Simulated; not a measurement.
# Al2F2Ag4Lu4, r2SCAN: a self-consistent calculation at fixed positions

Program: an electronic-structure code (development build), plane waves with its own PAW datasets. The cell is a stack of two films. It was generated, and needn't be a real material.

## Input

Lengths are in Å, energies in eV and positions fractional. Keys for the starting density, mixing and convergence are left out.

```yaml
crystal:
  lattice:
    - [3.512251, -0.020004, -0.01236]
    - [-0.028289, 4.761853, 0.01607]
    - [-0.054165, 0.049796, 14.757456]
  atoms:
    - { symbol: Al, position: [0.028398, 0.458201, 0.079903] }
    - { symbol: Al, position: [0.038112, 0.947724, 0.235732] }
    - { symbol: F, position: [0.525118, 0.937779, 0.084498] }
    - { symbol: F, position: [0.561276, 0.451086, 0.242764] }
    - { symbol: Ag, position: [0.699369, 0.003748, 0.429359] }
    - { symbol: Ag, position: [0.723196, 0.499988, 0.592478] }
    - { symbol: Ag, position: [0.734294, 0.009402, 0.753955] }
    - { symbol: Ag, position: [0.707258, 0.5058, 0.918678] }
    - { symbol: Lu, position: [0.259124, 0.501318, 0.431857] }
    - { symbol: Lu, position: [0.227151, 0.005618, 0.592412] }
    - { symbol: Lu, position: [0.225369, 0.500794, 0.757846] }
    - { symbol: Lu, position: [0.233711, 0.99582, 0.918092] }
kpoints:
  mp_grid: { grid: [5, 4, 2], shift: [0.0, 0.0, 0.5] }
magnetization:
  spin_polarized: false
scf:
  occupations: { method: fermi_dirac }
  lower_state_search: "off"
hamiltonian:
  pseudopotentials: { kind: paw }
  xc: r2scan
basis:
  ecutwfc: 500
```

## Result

- Free energy: -92090.6660 eV per cell, -7674.2222 eV per atom (its zero depends on the PAW datasets)
- Energy extrapolated to zero smearing: -92090.6015 eV per cell
- Valence electrons: 196
- k-points at the start of the run: 20
- Spin: not polarised

Electrons near each atom are the smooth valence density's integral over a sphere (radii in Å: Al 1.40, F 0.96, Ag 1.40, Lu 1.40). The spheres may overlap, only waves up to 11 Å⁻¹ are summed, and the values aren't ionic charges.

| Atom | Electrons |
|---|---|
| Al 1 | 1.59 |
| Al 2 | 1.46 |
| F 3 | 6.64 |
| F 4 | 6.62 |
| Ag 5 | 18.22 |
| Ag 6 | 18.31 |
| Ag 7 | 18.30 |
| Ag 8 | 18.28 |
| Lu 9 | 22.82 |
| Lu 10 | 22.92 |
| Lu 11 | 22.92 |
| Lu 12 | 22.81 |

Long-wave Fourier components of the smooth valence density, as its integral over the cell times exp(-iG·r), in electrons:

| h k l | d, Å | Re | Im |
|---|---|---|---|
| 0 0 1 | 14.757 | -26.9 | 55.2 |
| 0 0 2 | 7.378 | 18.5 | 22.8 |
| 0 0 3 | 4.919 | -8.07 | 0.98 |
| 0 1 0 | 4.761 | -0.30 | -0.10 |
| 0 1 1 | 4.540 | 7.87 | 7.92 |
| 0 1 -1 | 4.523 | 7.59 | -1.02 |
| 0 1 2 | 4.013 | 12.8 | -4.91 |
| 0 1 -2 | 3.989 | 12.2 | 11.8 |
| 0 0 4 | 3.689 | -7.66 | 28.5 |
| 1 0 0 | 3.512 | -15.4 | -16.5 |
| 0 1 3 | 3.433 | 7.15 | 8.15 |
| 1 0 -1 | 3.422 | -11.4 | -5.83 |
| 1 0 1 | 3.411 | 8.51 | 15.1 |
| 0 1 -3 | 3.410 | 2.41 | -7.88 |

This state isn't known to be the ground state.
